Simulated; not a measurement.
# K2SrF6V, r2SCAN: a self-consistent calculation at fixed positions

Program: an electronic-structure code (development build), plane waves with its own PAW datasets. The cell is a known structure type with other elements put in, at an estimated volume. It was generated, and needn't be a real material.

## Input

Lengths are in Å, energies in eV and positions fractional. Keys for the starting density, mixing and convergence are left out.

```yaml
crystal:
  lattice:
    - [0.0, 4.247144, 4.247144]
    - [4.247144, 0.0, 4.247144]
    - [4.247144, 4.247144, 0.0]
  atoms:
    - { symbol: K, position: [0.25, 0.25, 0.25] }
    - { symbol: K, position: [0.75, 0.75, 0.75] }
    - { symbol: Sr, position: [0.5, 0.5, 0.5] }
    - { symbol: F, position: [0.78, 0.22, 0.22] }
    - { symbol: F, position: [0.22, 0.78, 0.22] }
    - { symbol: F, position: [0.22, 0.78, 0.78] }
    - { symbol: F, position: [0.78, 0.22, 0.78] }
    - { symbol: F, position: [0.22, 0.22, 0.78] }
    - { symbol: F, position: [0.78, 0.78, 0.22] }
    - { symbol: V, position: [0.0, 0.0, 0.0] }
kpoints:
  mp_grid: { grid: [4, 4, 4], shift: [0.0, 0.0, 0.0] }
magnetization:
  spin_polarized: false
scf:
  occupations: { method: fermi_dirac }
  lower_state_search: "off"
hamiltonian:
  pseudopotentials: { kind: paw }
  xc: r2scan
basis:
  ecutwfc: 500
```

## Result

- Free energy: -14427.8439 eV per cell, -1442.7844 eV per atom (its zero depends on the PAW datasets)
- Energy extrapolated to zero smearing: -14427.6524 eV per cell
- Valence electrons: 83
- k-points at the start of the run: 8
- Spin: not polarised

Electrons near each atom are the smooth valence density's integral over a sphere (radii in Å: K 1.40, Sr 1.40, F 0.96, V 1.40). The spheres may overlap, only waves up to 11 Å⁻¹ are summed, and the values aren't ionic charges.

| Atom | Electrons |
|---|---|
| K 1 | 7.82 |
| K 2 | 7.82 |
| Sr 3 | 8.17 |
| F 4 | 6.80 |
| F 5 | 6.80 |
| F 6 | 6.80 |
| F 7 | 6.80 |
| F 8 | 6.80 |
| F 9 | 6.80 |
| V 10 | 13.92 |

Long-wave Fourier components of the smooth valence density, as its integral over the cell times exp(-iG·r), in electrons:

| h k l | d, Å | Re | Im |
|---|---|---|---|
| 0 0 1 | 4.904 | 10.9 | 0.00 |
| 0 1 0 | 4.904 | 10.9 | 0.00 |
| 1 0 0 | 4.904 | 10.9 | 0.00 |
| 1 1 1 | 4.904 | 10.9 | 0.00 |
| 0 1 1 | 4.247 | 17.2 | 0.00 |
| 1 0 1 | 4.247 | 17.2 | 0.00 |
| 1 1 0 | 4.247 | 17.2 | 0.00 |
| 0 1 -1 | 3.003 | 13.6 | 0.00 |
| 1 0 -1 | 3.003 | 13.6 | 0.00 |
| 1 1 2 | 3.003 | 13.6 | 0.00 |
| 1 2 1 | 3.003 | 13.6 | 0.00 |
| 1 -1 0 | 3.003 | 13.6 | 0.00 |
| 2 1 1 | 3.003 | 13.6 | 0.00 |
| 0 1 2 | 2.561 | 2.01 | 0.00 |

This state isn't known to be the ground state.
